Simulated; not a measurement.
# Bi2Li2F8, a composed functional: a self-consistent calculation at fixed positions

Program: an electronic-structure code (development build), plane waves with its own PAW datasets. The cell is strained, with displaced atoms. It was generated, and needn't be a real material.

## Input

Lengths are in Å, energies in eV and positions fractional. Keys for the starting density, mixing and convergence are left out.

```yaml
crystal:
  lattice:
    - [-0.060757, 5.492575, -0.135655]
    - [5.104989, -0.060757, -0.133729]
    - [2.664889, 2.860739, -5.907576]
  atoms:
    - { symbol: Bi, position: [0.964054, 0.997562, 0.019339] }
    - { symbol: Bi, position: [0.754037, 0.244526, 0.492638] }
    - { symbol: Li, position: [0.536858, 0.515484, 0.986264] }
    - { symbol: Li, position: [0.28645, 0.759472, 0.488919] }
    - { symbol: F, position: [0.348831, 0.416087, 0.646496] }
    - { symbol: F, position: [0.153493, 0.290345, 0.147677] }
    - { symbol: F, position: [0.006347, 0.973371, 0.672774] }
    - { symbol: F, position: [0.686855, 0.587479, 0.154171] }
    - { symbol: F, position: [0.426435, 0.849528, 0.852346] }
    - { symbol: F, position: [0.618863, 0.959748, 0.338994] }
    - { symbol: F, position: [0.730662, 0.288263, 0.852058] }
    - { symbol: F, position: [0.045412, 0.66961, 0.349473] }
kpoints:
  mp_grid: { grid: [4, 4, 3], shift: [0.0, 0.5, 0.0] }
magnetization:
  spin_polarized: false
scf:
  occupations: { method: fermi_dirac }
  lower_state_search: "off"
hamiltonian:
  pseudopotentials: { kind: paw }
  xc:
    exchange: { pbe: { weight: 1.0, kappa: 0.535, mu: 0.1225 } }
    correlation: lyp
basis:
  ecutwfc: 420
```

## Result

- Free energy: -31212.3361 eV per cell, -2601.0280 eV per atom (its zero depends on the PAW datasets)
- Energy extrapolated to zero smearing: -31212.3361 eV per cell
- Valence electrons: 92
- k-points at the start of the run: 24
- Spin: not polarised

Electrons near each atom are the smooth valence density's integral over a sphere (radii in Å: Bi 1.40, Li 1.40, F 0.96). The spheres may overlap, only waves up to 11 Å⁻¹ are summed, and the values aren't ionic charges.

| Atom | Electrons |
|---|---|
| Bi 1 | 12.54 |
| Bi 2 | 12.44 |
| Li 3 | 3.94 |
| Li 4 | 3.98 |
| F 5 | 6.68 |
| F 6 | 6.66 |
| F 7 | 6.66 |
| F 8 | 6.71 |
| F 9 | 6.67 |
| F 10 | 6.74 |
| F 11 | 6.68 |
| F 12 | 6.67 |

Long-wave Fourier components of the smooth valence density, as the integral over the cell of the density times exp(-iG·r), in electrons:

| h k l | d, Å | Re | Im |
|---|---|---|---|
| 0 0 1 | 5.762 | 1.15 | -1.85 |
| 1 0 1 | 5.054 | 8.94 | -7.62 |
| 1 0 0 | 4.859 | 7.03 | 12.9 |
| 0 1 1 | 4.755 | 10.1 | 8.39 |
| 0 1 0 | 4.576 | 7.96 | -6.93 |
| 1 -1 0 | 3.782 | 1.58 | 6.46 |
| 1 1 1 | 3.689 | -0.03 | 3.51 |
| 1 0 2 | 3.224 | -4.30 | -1.63 |
| 1 1 2 | 3.213 | 17.4 | -0.63 |
| 1 -1 -1 | 3.167 | 16.3 | 1.06 |
| 1 -1 1 | 3.157 | 17.2 | 0.20 |
| 0 1 2 | 3.147 | -4.39 | 0.77 |
| 1 0 -1 | 3.074 | -2.47 | 4.73 |
| 1 1 0 | 3.011 | 17.5 | 1.52 |

This state isn't known to be the ground state.
